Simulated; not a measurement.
# TbAg, r2SCAN: a self-consistent calculation at fixed positions

Program: an electronic-structure code (development build), plane waves with its own PAW datasets. The cell matches entry 1509555 of the Crystallography Open Database, at 1.027 times its volume per atom.

## Input

Lengths are in Å, energies in eV and positions fractional. Keys for the starting density, mixing and convergence are left out.

```yaml
crystal:
  lattice:
    - [3.64418827, 0.0, 0.0]
    - [0.0, 3.64418827, 0.0]
    - [0.0, 0.0, 3.65831303]
  atoms:
    - { symbol: Tb, position: [0.5, 0.5, 0.5] }
    - { symbol: Ag, position: [0.0, 0.0, 0.0] }
kpoints:
  mp_grid: { grid: [5, 5, 5], shift: [0.0, 0.0, 0.0] }
magnetization:
  spin_polarized: false
scf:
  occupations: { method: fermi_dirac, width: 0.0195 }
  lower_state_search: standard
hamiltonian:
  pseudopotentials: { kind: paw }
  xc: r2scan
basis:
  ecutwfc: 500
```

## Result

- Free energy: -17555.8986 eV per cell, -8777.9493 eV per atom (its zero depends on the PAW datasets)
- Energy extrapolated to zero smearing: -17555.8965 eV per cell
- Valence electrons: 38
- k-points at the start of the run: 63 (the crystal's symmetry wasn't imposed)
- Spin: not polarised

Electrons near each atom are the smooth valence density's integral over a sphere (radii in Å: Tb 1.40, Ag 1.40). The spheres may overlap, only waves up to 11 Å⁻¹ are summed, and the values aren't ionic charges.

| Atom | Electrons |
|---|---|
| Tb 1 | 16.74 |
| Ag 2 | 18.16 |

Long-wave Fourier components of the smooth valence density, as the integral over the cell of the density times exp(-iG·r), in electrons:

| h k l | d, Å | Re | Im |
|---|---|---|---|
| 0 0 1 | 3.658 | 1.15 | 0.00 |
| 0 1 0 | 3.644 | 1.15 | 0.00 |
| 1 0 0 | 3.644 | 1.15 | 0.00 |
| 0 1 1 | 2.582 | 21.3 | 0.00 |
| 0 1 -1 | 2.582 | 21.3 | 0.00 |
| 1 0 1 | 2.582 | 21.3 | 0.00 |
| 1 0 -1 | 2.582 | 21.3 | 0.00 |
| 1 1 0 | 2.577 | 21.3 | 0.00 |
| 1 -1 0 | 2.577 | 21.3 | 0.00 |
| 1 1 1 | 2.107 | 0.52 | 0.00 |
| 1 1 -1 | 2.107 | 0.52 | 0.00 |
| 1 -1 1 | 2.107 | 0.52 | 0.00 |
| 1 -1 -1 | 2.107 | 0.52 | 0.00 |
| 0 0 2 | 1.829 | 14.0 | 0.00 |

This state isn't known to be the ground state. Spin polarisation was switched off, and a magnetic state may lie much lower.
